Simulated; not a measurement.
# BrFPb2O4, RPBE with spin-orbit coupling: a self-consistent calculation at fixed positions

Program: an electronic-structure code (development build), plane waves with its own PAW datasets. The cell is a known structure type with other elements put in, at an estimated volume. It was generated, and needn't be a real material.

## Input

Lengths are in Å, energies in eV and positions fractional. Keys for the starting density, mixing and convergence are left out.

```yaml
crystal:
  lattice:
    - [3.713717, 0.0, 0.0]
    - [0.0, 3.713717, 0.0]
    - [0.0, 0.0, 8.736034]
  atoms:
    - { symbol: Br, position: [0.0, 0.0, 0.5] }
    - { symbol: F, position: [0.0, 0.0, 0.0] }
    - { symbol: Pb, position: [0.5, 0.5, 0.7256] }
    - { symbol: Pb, position: [0.5, 0.5, 0.2744] }
    - { symbol: O, position: [0.5, 0.0, 0.841] }
    - { symbol: O, position: [0.0, 0.5, 0.841] }
    - { symbol: O, position: [0.5, 0.0, 0.159] }
    - { symbol: O, position: [0.0, 0.5, 0.159] }
kpoints:
  mp_grid: { grid: [5, 5, 2], shift: [0.0, 0.0, 0.0] }
magnetization:
  noncollinear: true
  spin_orbit: true
scf:
  occupations: { method: fermi_dirac }
hamiltonian:
  pseudopotentials: { kind: paw_fr }
  xc: rpbe
basis:
  ecutwfc: 420
```

## Result

- Free energy: -29782.0422 eV per cell, -3722.7553 eV per atom (its zero depends on the PAW datasets)
- Energy extrapolated to zero smearing: -29781.9119 eV per cell
- Valence electrons: 66
- k-points at the start of the run: 12
- Spin: spinor wavefunctions, with every site's spin moment under 0.01 μB

Electrons near each atom are the smooth valence density's integral over a sphere (radii in Å: Br 1.40, F 0.96, Pb 1.40, O 0.95). The spheres may overlap, only waves up to 11 Å⁻¹ are summed, and the values aren't ionic charges.

| Atom | Electrons |
|---|---|
| Br 1 | 6.08 |
| F 2 | 6.40 |
| Pb 3 | 12.23 |
| Pb 4 | 12.23 |
| O 5 | 5.48 |
| O 6 | 5.48 |
| O 7 | 5.48 |
| O 8 | 5.48 |

Long-wave Fourier components of the smooth valence density, as its integral over the cell times exp(-iG·r), in electrons:

| h k l | d, Å | Re | Im |
|---|---|---|---|
| 0 0 1 | 8.736 | 9.30 | 0.00 |
| 0 0 2 | 4.368 | -16.8 | 0.00 |
| 0 1 0 | 3.714 | -7.93 | 0.00 |
| 1 0 0 | 3.714 | -7.93 | 0.00 |
| 0 1 1 | 3.418 | 4.85 | 0.00 |
| 0 1 -1 | 3.418 | 4.85 | 0.00 |
| 1 0 1 | 3.418 | 4.85 | 0.00 |
| 1 0 -1 | 3.418 | 4.85 | 0.00 |
| 0 0 3 | 2.912 | -7.89 | 0.00 |
| 0 1 2 | 2.829 | 21.1 | 0.00 |
| 0 1 -2 | 2.829 | 21.1 | 0.00 |
| 1 0 2 | 2.829 | 21.1 | 0.00 |
| 1 0 -2 | 2.829 | 21.1 | 0.00 |
| 1 1 0 | 2.626 | 3.96 | 0.00 |

A later search on this cell and these settings reached a state 54 meV per atom lower, so the state above isn't the ground state.
